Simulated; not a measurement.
# ZrTe4Ag2Rb2, r2SCAN: a self-consistent calculation at fixed positions

Program: an electronic-structure code (development build), plane waves with its own PAW datasets. The cell is a known structure type with other elements put in, at an estimated volume. It was generated, and needn't be a real material.

## Input

Lengths are in Å, energies in eV and positions fractional. Keys for the starting density, mixing and convergence are left out.

```yaml
crystal:
  lattice:
    - [6.445998, 0.0, 0.0]
    - [3.222999, -7.509766, 0.0]
    - [0.0, 0.0, -6.455903]
  atoms:
    - { symbol: Zr, position: [0.0, 0.0, 0.0] }
    - { symbol: Te, position: [0.13618, 0.21242, 0.24098] }
    - { symbol: Te, position: [0.86382, 0.78758, 0.24098] }
    - { symbol: Te, position: [0.3486, 0.78758, 0.75902] }
    - { symbol: Te, position: [0.6514, 0.21242, 0.75902] }
    - { symbol: Ag, position: [0.0, 0.0, 0.5] }
    - { symbol: Ag, position: [0.5, 0.0, 0.0] }
    - { symbol: Rb, position: [0.5, 0.5, 0.2603] }
    - { symbol: Rb, position: [0.0, 0.5, 0.7397] }
kpoints:
  mp_grid: { grid: [3, 3, 3], shift: [0.0, 0.5, 0.5] }
magnetization:
  spin_polarized: false
scf:
  occupations: { method: fermi_dirac, width: 0.0618 }
  lower_state_search: "off"
hamiltonian:
  pseudopotentials: { kind: paw }
  xc: r2scan
basis:
  ecutwfc: 500
```

## Result

- Free energy: -53946.4373 eV per cell, -5994.0486 eV per atom (its zero depends on the PAW datasets)
- Energy extrapolated to zero smearing: -53946.4373 eV per cell
- Valence electrons: 132
- k-points at the start of the run: 8
- Spin: not polarised

Electrons near each atom are the smooth valence density's integral over a sphere (radii in Å: Zr 1.40, Te 1.40, Ag 1.40, Rb 1.40). The spheres may overlap, only waves up to 11 Å⁻¹ are summed, and the values aren't ionic charges.

| Atom | Electrons |
|---|---|
| Zr 1 | 10.07 |
| Te 2 | 14.24 |
| Te 3 | 14.24 |
| Te 4 | 14.24 |
| Te 5 | 14.24 |
| Ag 6 | 18.10 |
| Ag 7 | 18.11 |
| Rb 8 | 7.45 |
| Rb 9 | 7.45 |

Long-wave Fourier components of the smooth valence density, as its integral over the cell times exp(-iG·r), in electrons:

| h k l | d, Å | Re | Im |
|---|---|---|---|
| 0 1 0 | 7.510 | 44.1 | 0.00 |
| 0 0 1 | 6.456 | 12.2 | 0.00 |
| 1 0 0 | 5.923 | 11.7 | 0.00 |
| 1 1 0 | 5.923 | 11.7 | 0.00 |
| 0 1 1 | 4.896 | 10.2 | 0.00 |
| 0 1 -1 | 4.896 | 10.2 | 0.00 |
| 1 0 1 | 4.365 | -22.5 | -18.3 |
| 1 0 -1 | 4.365 | -22.5 | 18.3 |
| 1 1 1 | 4.365 | -22.5 | 18.3 |
| 1 1 -1 | 4.365 | -22.5 | -18.3 |
| 1 2 0 | 3.954 | 6.56 | 0.00 |
| 1 -1 0 | 3.954 | 6.56 | 0.00 |
| 0 2 0 | 3.755 | 6.91 | 0.00 |
| 1 2 1 | 3.372 | -20.8 | 47.0 |

This state isn't known to be the ground state.
